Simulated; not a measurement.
# Rb2Cl6Mn2, a composed functional: a self-consistent calculation at fixed positions

Program: an electronic-structure code (development build), plane waves with its own PAW datasets. The cell is a known structure type with other elements put in, at an estimated volume. It was generated, and needn't be a real material.

## Input

Lengths are in Å, energies in eV and positions fractional. Keys for the starting density, mixing and convergence are left out.

```yaml
crystal:
  lattice:
    - [3.613978, 6.259593, 0.0]
    - [-3.613978, 6.259593, 0.0]
    - [0.0, 0.0, 6.337781]
  atoms:
    - { symbol: Rb, position: [0.3333, 0.3334, 0.75] }
    - { symbol: Rb, position: [0.6666, 0.6667, 0.25] }
    - { symbol: Cl, position: [0.16, 0.16, 0.25] }
    - { symbol: Cl, position: [0.84, 0.32, 0.75] }
    - { symbol: Cl, position: [0.68, 0.16, 0.25] }
    - { symbol: Cl, position: [0.84, 0.84, 0.75] }
    - { symbol: Cl, position: [0.16, 0.68, 0.25] }
    - { symbol: Cl, position: [0.32, 0.84, 0.75] }
    - { symbol: Mn, position: [0.0, 0.0, 0.0] }
    - { symbol: Mn, position: [0.0, 0.0, 0.5] }
kpoints:
  mp_grid: { grid: [2, 2, 2], shift: [0, 0, 0] }
magnetization:
  spin_polarized: false
scf:
  occupations: { method: fermi_dirac }
hamiltonian:
  pseudopotentials: { kind: paw }
  xc:
    exchange: pbe
    correlation: pbe
    exx: { coeff: 0.133, omega: 0.198 }
basis:
  ecutwfc: 420
```

## Result

The hybrid ran on the mesh above. Its free energy and density were then corrected to a 3×3×3 mesh, by adding the change that a PBE run showed between the two meshes.

- Free energy: -20822.1037 eV per cell, -2082.2104 eV per atom (its zero depends on the PAW datasets)
- Valence electrons: 90
- k-points at the start of the run: 6
- Spin: not polarised

Electrons near each atom are the smooth valence density's integral over a sphere (radii in Å: Rb 1.40, Cl 1.28, Mn 1.40). The spheres may overlap, only waves up to 11 Å⁻¹ are summed, and the values aren't ionic charges.

| Atom | Electrons |
|---|---|
| Rb 1 | 7.43 |
| Rb 2 | 7.43 |
| Cl 3 | 6.20 |
| Cl 4 | 6.20 |
| Cl 5 | 6.20 |
| Cl 6 | 6.20 |
| Cl 7 | 6.20 |
| Cl 8 | 6.20 |
| Mn 9 | 14.00 |
| Mn 10 | 14.00 |

Long-wave Fourier components of the smooth valence density, as its integral over the cell times exp(-iG·r), in electrons:

| h k l | d, Å | Re | Im |
|---|---|---|---|
| 0 1 0 | 6.260 | 27.6 | 0.00 |
| 1 0 0 | 6.260 | 27.6 | 0.00 |
| 1 1 0 | 6.260 | 27.6 | 0.00 |
| 0 1 1 | 4.454 | 2.28 | 0.00 |
| 0 1 -1 | 4.454 | -2.28 | 0.00 |
| 1 0 1 | 4.454 | 2.28 | 0.00 |
| 1 0 -1 | 4.454 | -2.28 | 0.00 |
| 1 1 1 | 4.454 | -2.29 | 0.00 |
| 1 1 -1 | 4.454 | 2.29 | 0.00 |
| 1 -1 0 | 3.614 | 24.1 | 0.01 |
| 1 2 0 | 3.614 | 24.1 | 0.00 |
| 2 1 0 | 3.614 | 24.1 | 0.00 |
| 0 0 2 | 3.169 | -10.5 | 0.00 |
| 0 2 0 | 3.130 | 5.66 | 0.00 |

This state isn't known to be the ground state.
